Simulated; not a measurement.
# TaC, a composed functional: a self-consistent calculation at fixed positions

Program: an electronic-structure code (development build), plane waves with its own PAW datasets. The cell matches entry 1010654 of the Crystallography Open Database, at 0.988 times its volume per atom.

## Input

Lengths are in Å, energies in eV and positions fractional. Keys for the starting density, mixing and convergence are left out.

```yaml
crystal:
  lattice:
    - [0.0, 2.21368, 2.21368]
    - [2.21368, 0.0, 2.21368]
    - [2.21368, 2.21368, 0.0]
  atoms:
    - { symbol: Ta, position: [0.0, 0.0, 0.0] }
    - { symbol: C, position: [0.5, 0.5, 0.5] }
kpoints:
  mp_grid: { grid: [4, 4, 4], shift: [0, 0, 0] }
magnetization:
  spin_polarized: false
scf:
  occupations: { method: fermi_dirac, width: 0.0325 }
hamiltonian:
  pseudopotentials: { kind: paw }
  xc:
    exchange: pbe
    correlation: pbe
    exx: { coeff: 0.353, omega: 0.337 }
basis:
  ecutwfc: 420
```

## Result

The hybrid ran on the mesh above. Its free energy and density were then corrected to a 7×7×7 mesh, by adding the change that a PBE run showed between the two meshes.

- Free energy: -10185.4185 eV per cell, -5092.7093 eV per atom (its zero depends on the PAW datasets)
- Valence electrons: 17
- k-points at the start of the run: 8
- Spin: not polarised

Electrons near each atom are the smooth valence density's integral over a sphere (radii in Å: Ta 1.40, C 1.06). The spheres may overlap, only waves up to 11 Å⁻¹ are summed, and the values aren't ionic charges.

| Atom | Electrons |
|---|---|
| Ta 1 | 11.61 |
| C 2 | 4.16 |

Long-wave Fourier components of the smooth valence density, as its integral over the cell times exp(-iG·r), in electrons:

| h k l | d, Å | Re | Im |
|---|---|---|---|
| 0 0 1 | 2.556 | 3.26 | 0.00 |
| 0 1 0 | 2.556 | 3.26 | 0.00 |
| 1 0 0 | 2.556 | 3.26 | 0.00 |
| 1 1 1 | 2.556 | 3.26 | 0.00 |
| 0 1 1 | 2.214 | 5.71 | 0.00 |
| 1 0 1 | 2.214 | 5.71 | 0.00 |
| 1 1 0 | 2.214 | 5.71 | 0.00 |
| 0 1 -1 | 1.565 | 2.33 | 0.00 |
| 1 0 -1 | 1.565 | 2.33 | 0.00 |
| 1 1 2 | 1.565 | 2.33 | 0.00 |
| 1 2 1 | 1.565 | 2.33 | 0.00 |
| 1 -1 0 | 1.565 | 2.33 | 0.00 |
| 2 1 1 | 1.565 | 2.33 | 0.00 |
| 0 1 2 | 1.335 | 0.74 | 0.00 |

This state isn't known to be the ground state.
